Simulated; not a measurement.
# O4Au2K2Tb4, r2SCAN: a self-consistent calculation at fixed positions

Program: an electronic-structure code (development build), plane waves with its own PAW datasets. The cell is a known structure type with other elements put in, then strained and with its atoms displaced. It was generated, and needn't be a real material.

## Input

Lengths are in Å, energies in eV and positions fractional. Keys for the starting density, mixing and convergence are left out.

```yaml
crystal:
  lattice:
    - [10.691124, 0.079426, 0.020926]
    - [0.042377, 5.793942, -0.176198]
    - [0.008161, -0.1288, 4.460158]
  atoms:
    - { symbol: O, position: [0.138471, 0.74403, 0.02121] }
    - { symbol: O, position: [0.866771, 0.228016, 0.971316] }
    - { symbol: O, position: [0.658285, 0.759061, 0.543681] }
    - { symbol: O, position: [0.355145, 0.223187, 0.513765] }
    - { symbol: Au, position: [0.002309, 0.988571, 0.989986] }
    - { symbol: Au, position: [0.507024, 0.516721, 0.538286] }
    - { symbol: K, position: [0.037047, 0.488264, 0.524119] }
    - { symbol: K, position: [0.49522, 0.990414, 0.006482] }
    - { symbol: Tb, position: [0.276485, 0.398325, 0.992464] }
    - { symbol: Tb, position: [0.716734, 0.622608, 0.026049] }
    - { symbol: Tb, position: [0.782771, 0.094416, 0.501024] }
    - { symbol: Tb, position: [0.245592, 0.867466, 0.480808] }
kpoints:
  mp_grid: { grid: [2, 3, 4], shift: [0.0, 0.0, 0.5] }
magnetization:
  spin_polarized: false
scf:
  occupations: { method: fermi_dirac }
  lower_state_search: standard
hamiltonian:
  pseudopotentials: { kind: paw }
  xc: r2scan
basis:
  ecutwfc: 500
```

## Result

- Free energy: -71496.3676 eV per cell, -5958.0306 eV per atom (its zero depends on the PAW datasets)
- Energy extrapolated to zero smearing: -71495.9749 eV per cell
- Valence electrons: 156
- k-points at the start of the run: 12
- Spin: not polarised

Electrons near each atom are the smooth valence density's integral over a sphere (radii in Å: O 0.95, Au 1.40, K 1.40, Tb 1.40). The spheres may overlap, only waves up to 11 Å⁻¹ are summed, and the values aren't ionic charges.

| Atom | Electrons |
|---|---|
| O 1 | 5.65 |
| O 2 | 5.63 |
| O 3 | 5.63 |
| O 4 | 5.57 |
| Au 5 | 18.00 |
| Au 6 | 17.80 |
| K 7 | 7.87 |
| K 8 | 7.89 |
| Tb 9 | 16.79 |
| Tb 10 | 16.77 |
| Tb 11 | 16.79 |
| Tb 12 | 16.82 |

Long-wave Fourier components of the smooth valence density, as its integral over the cell times exp(-iG·r), in electrons:

| h k l | d, Å | Re | Im |
|---|---|---|---|
| 1 0 0 | 10.690 | -1.90 | -2.03 |
| 0 1 0 | 5.786 | 1.54 | 7.49 |
| 2 0 0 | 5.345 | -18.4 | -0.08 |
| 1 1 0 | 5.120 | 24.5 | 0.94 |
| 1 -1 0 | 5.057 | 25.5 | 7.62 |
| 0 0 1 | 4.454 | 0.30 | 4.14 |
| 1 0 1 | 4.118 | 19.6 | -1.81 |
| 1 0 -1 | 4.105 | 21.3 | 2.05 |
| 2 1 0 | 3.956 | 29.7 | 7.06 |
| 2 -1 0 | 3.897 | -29.4 | 12.6 |
| 0 1 -1 | 3.635 | -5.97 | 2.55 |
| 3 0 0 | 3.563 | 5.22 | -0.59 |
| 1 1 -1 | 3.448 | -13.4 | 0.16 |
| 1 -1 1 | 3.436 | 14.9 | 1.36 |

This state isn't known to be the ground state.
